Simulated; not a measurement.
# TiSe2, a composed functional: a self-consistent calculation at fixed positions

Program: an electronic-structure code (development build), plane waves with its own PAW datasets. The cell matches entry 1548816 of the Crystallography Open Database, at 0.968 times its volume per atom.

## Input

Lengths are in Å, energies in eV and positions fractional. Keys for the starting density, mixing and convergence are left out.

```yaml
crystal:
  lattice:
    - [3.49770333, 0.0, 0.0]
    - [-1.74885166, 3.02910406, 0.0]
    - [0.0, 0.0, 5.93897363]
  atoms:
    - { symbol: Ti, position: [0.0, 0.0, 0.0] }
    - { symbol: Se, position: [0.3333, 0.6667, 0.2552] }
    - { symbol: Se, position: [0.6667, 0.3333, 0.7448] }
kpoints:
  mp_grid: { grid: [6, 6, 3], shift: [0.0, 0.0, 0.5] }
magnetization:
  spin_polarized: false
scf:
  occupations: { method: fermi_dirac }
  lower_state_search: "off"
hamiltonian:
  pseudopotentials: { kind: paw }
  xc: { exchange: pbe, correlation: lyp }
basis:
  ecutwfc: 420
```

## Result

- Free energy: -13441.5631 eV per cell, -4480.5210 eV per atom (its zero depends on the PAW datasets)
- Energy extrapolated to zero smearing: -13441.5492 eV per cell
- Valence electrons: 44
- k-points at the start of the run: 34
- Spin: not polarised

Electrons near each atom are the smooth valence density's integral over a sphere (radii in Å: Ti 1.40, Se 1.40). The spheres may overlap, only waves up to 11 Å⁻¹ are summed, and the values aren't ionic charges.

| Atom | Electrons |
|---|---|
| Ti 1 | 11.08 |
| Se 2 | 15.12 |
| Se 3 | 15.12 |

Long-wave Fourier components of the smooth valence density, as its integral over the cell times exp(-iG·r), in electrons:

| h k l | d, Å | Re | Im |
|---|---|---|---|
| 0 0 1 | 5.939 | 9.31 | 0.00 |
| 0 1 0 | 3.029 | -3.66 | 0.00 |
| 1 0 0 | 3.029 | -3.66 | 0.00 |
| 1 -1 0 | 3.029 | -3.67 | 0.00 |
| 0 0 2 | 2.970 | -14.4 | 0.00 |
| 0 1 1 | 2.698 | 24.5 | 0.00 |
| 0 1 -1 | 2.698 | -10.6 | 0.00 |
| 1 0 1 | 2.698 | -10.6 | 0.00 |
| 1 0 -1 | 2.698 | 24.5 | 0.00 |
| 1 -1 1 | 2.698 | 24.5 | 0.00 |
| 1 -1 -1 | 2.698 | -10.6 | 0.00 |
| 0 1 2 | 2.120 | 12.6 | 0.00 |
| 0 1 -2 | 2.120 | 14.3 | 0.00 |
| 1 0 2 | 2.120 | 14.3 | 0.00 |

This state isn't known to be the ground state.
